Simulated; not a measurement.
# V2Cl2O2, r2SCAN: a self-consistent calculation at fixed positions

Program: an electronic-structure code (development build), plane waves with its own PAW datasets. The cell is strained, with displaced atoms. It was generated, and needn't be a real material.

## Input

Lengths are in Å, energies in eV and positions fractional. Keys for the starting density, mixing and convergence are left out.

```yaml
crystal:
  lattice:
    - [3.74086, 0.010916, -0.025321]
    - [0.00953, 3.262715, -0.01058]
    - [-0.052987, -0.025361, 7.836318]
  atoms:
    - { symbol: V, position: [0.015173, 0.502502, 0.134585] }
    - { symbol: V, position: [0.483257, 0.011027, 0.902905] }
    - { symbol: Cl, position: [0.01756, 0.007256, 0.348803] }
    - { symbol: Cl, position: [0.44678, 0.479157, 0.676527] }
    - { symbol: O, position: [0.016504, 0.982059, 0.956403] }
    - { symbol: O, position: [0.526961, 0.493908, 0.042425] }
kpoints:
  mp_grid: { grid: [5, 6, 3], shift: [0.5, 0.0, 0.0] }
magnetization:
  spin_polarized: true
scf:
  occupations: { method: fermi_dirac, width: 0.0497 }
hamiltonian:
  pseudopotentials: { kind: paw }
  xc: r2scan
basis:
  ecutwfc: 500
```

## Result

- Free energy: -9146.0013 eV per cell, -1524.3336 eV per atom (its zero depends on the PAW datasets)
- Energy extrapolated to zero smearing: -9145.9951 eV per cell
- Valence electrons: 52
- k-points at the start of the run: 46
- Spin: collinear
- Total spin moment of the cell: about 4.0 μB

Electrons near each atom are the smooth valence density's integral over a sphere (radii in Å: V 1.40, Cl 1.28, O 0.95). The spheres may overlap, only waves up to 11 Å⁻¹ are summed, and the values aren't ionic charges. The spin moments are the program's own, from other spheres that don't overlap.

| Atom | Electrons | Spin moment, μB |
|---|---|---|
| V 1 | 12.47 | 1.66 |
| V 2 | 12.99 | 1.29 |
| Cl 3 | 6.30 | 0.00 |
| Cl 4 | 6.28 | 0.01 |
| O 5 | 5.82 | -0.01 |
| O 6 | 5.85 | 0.00 |

Long-wave Fourier components of the smooth valence density, as its integral over the cell times exp(-iG·r), in electrons:

| h k l | d, Å | Re | Im |
|---|---|---|---|
| 0 0 1 | 7.836 | 22.2 | -1.50 |
| 0 0 2 | 3.918 | 6.52 | 0.18 |
| 1 0 0 | 3.741 | 0.32 | -3.53 |
| 1 0 -1 | 3.393 | -3.06 | 15.8 |
| 1 0 1 | 3.358 | -0.84 | -16.0 |
| 0 1 0 | 3.263 | -0.06 | -0.82 |
| 0 1 -1 | 3.019 | 0.18 | -6.96 |
| 0 1 1 | 3.005 | 1.25 | 7.43 |
| 1 0 -2 | 2.724 | -3.06 | 6.34 |
| 1 0 2 | 2.687 | -2.66 | -4.76 |
| 0 0 3 | 2.612 | 3.04 | 1.68 |
| 0 1 -2 | 2.515 | 3.85 | -22.1 |
| 0 1 2 | 2.499 | 4.06 | 22.6 |
| 1 1 0 | 2.466 | -1.75 | 0.77 |

This state isn't known to be the ground state.
